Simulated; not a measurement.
# CuC2N2S2, PBE with spin-orbit coupling: a self-consistent calculation at fixed positions

Program: an electronic-structure code (development build), plane waves with its own PAW datasets. The cell is strained, with displaced atoms. It was generated, and needn't be a real material.

## Input

Lengths are in Å, energies in eV and positions fractional. Keys for the starting density, mixing and convergence are left out.

```yaml
crystal:
  lattice:
    - [3.786543, -0.00903, 0.079721]
    - [1.593681, 5.213816, 0.085002]
    - [0.62247, 1.169026, 5.926053]
  atoms:
    - { symbol: Cu, position: [0.004529, 0.004848, 0.999387], spin: 1, spin_axis: [0.10251, 0.19252, 0.97592] }
    - { symbol: C, position: [0.226172, 0.520086, 0.782808] }
    - { symbol: C, position: [0.772741, 0.480023, 0.225035] }
    - { symbol: "N", position: [0.814332, 0.302868, 0.146359] }
    - { symbol: "N", position: [0.174213, 0.726063, 0.859566] }
    - { symbol: S, position: [0.338375, 0.221876, 0.709441] }
    - { symbol: S, position: [0.67969, 0.763227, 0.277892] }
kpoints:
  mp_grid: { grid: [5, 4, 3], shift: [0.0, 0.0, 0.5] }
magnetization:
  noncollinear: true
  spin_orbit: true
scf:
  occupations: { method: fermi_dirac }
hamiltonian:
  pseudopotentials: { kind: paw_fr }
  xc: pbe
basis:
  ecutwfc: 420
```

## Result

- Free energy: -9696.6043 eV per cell, -1385.2292 eV per atom (its zero depends on the PAW datasets)
- Energy extrapolated to zero smearing: -9696.5684 eV per cell
- Valence electrons: 49
- k-points at the start of the run: 60
- Spin: spinor wavefunctions
- Total spin moment of the cell: about (0.1, 0.1, 0.6) μB

Electrons near each atom are the smooth valence density's integral over a sphere (radii in Å: Cu 1.40, C 1.06, N 1.02, S 1.32). The spheres may overlap, only waves up to 11 Å⁻¹ are summed, and the values aren't ionic charges. The spin moments are the program's own, under a smooth weight round each atom that overlaps its neighbours', so an atom can show some of a neighbour's spin and they needn't add up to the total.

| Atom | Electrons | Spin moment (x, y, z), μB |
|---|---|---|
| Cu 1 | 19.00 | 0.03, 0.06, 0.27 |
| C 2 | 4.38 | 0.00, 0.00, 0.02 |
| C 3 | 5.08 | 0.00, 0.01, 0.03 |
| N 4 | 5.44 | 0.01, 0.01, 0.07 |
| N 5 | 5.18 | 0.01, 0.02, 0.08 |
| S 6 | 5.52 | 0.01, 0.01, 0.07 |
| S 7 | 5.78 | 0.01, 0.01, 0.07 |

Long-wave Fourier components of the smooth valence density, as the integral over the cell of the density times exp(-iG·r), in electrons:

| h k l | d, Å | Re | Im |
|---|---|---|---|
| 0 0 1 | 5.900 | 22.2 | -0.17 |
| 0 1 0 | 5.108 | 9.73 | -0.25 |
| 0 1 1 | 4.323 | 14.6 | 1.08 |
| 1 0 0 | 3.618 | 16.4 | -0.06 |
| 0 1 -1 | 3.523 | 13.2 | -0.98 |
| 1 1 0 | 3.423 | 15.0 | -1.22 |
| 1 1 1 | 3.246 | 9.21 | -0.75 |
| 1 0 1 | 3.170 | 31.5 | -0.41 |
| 1 0 -1 | 3.005 | 3.35 | -0.35 |
| 0 0 2 | 2.950 | 4.32 | -0.02 |
| 0 1 2 | 2.815 | 9.68 | 0.00 |
| 1 1 -1 | 2.739 | 26.2 | -1.13 |
| 1 -1 0 | 2.634 | 10.1 | -1.09 |
| 0 2 0 | 2.554 | 7.96 | -0.20 |

This state isn't known to be the ground state.
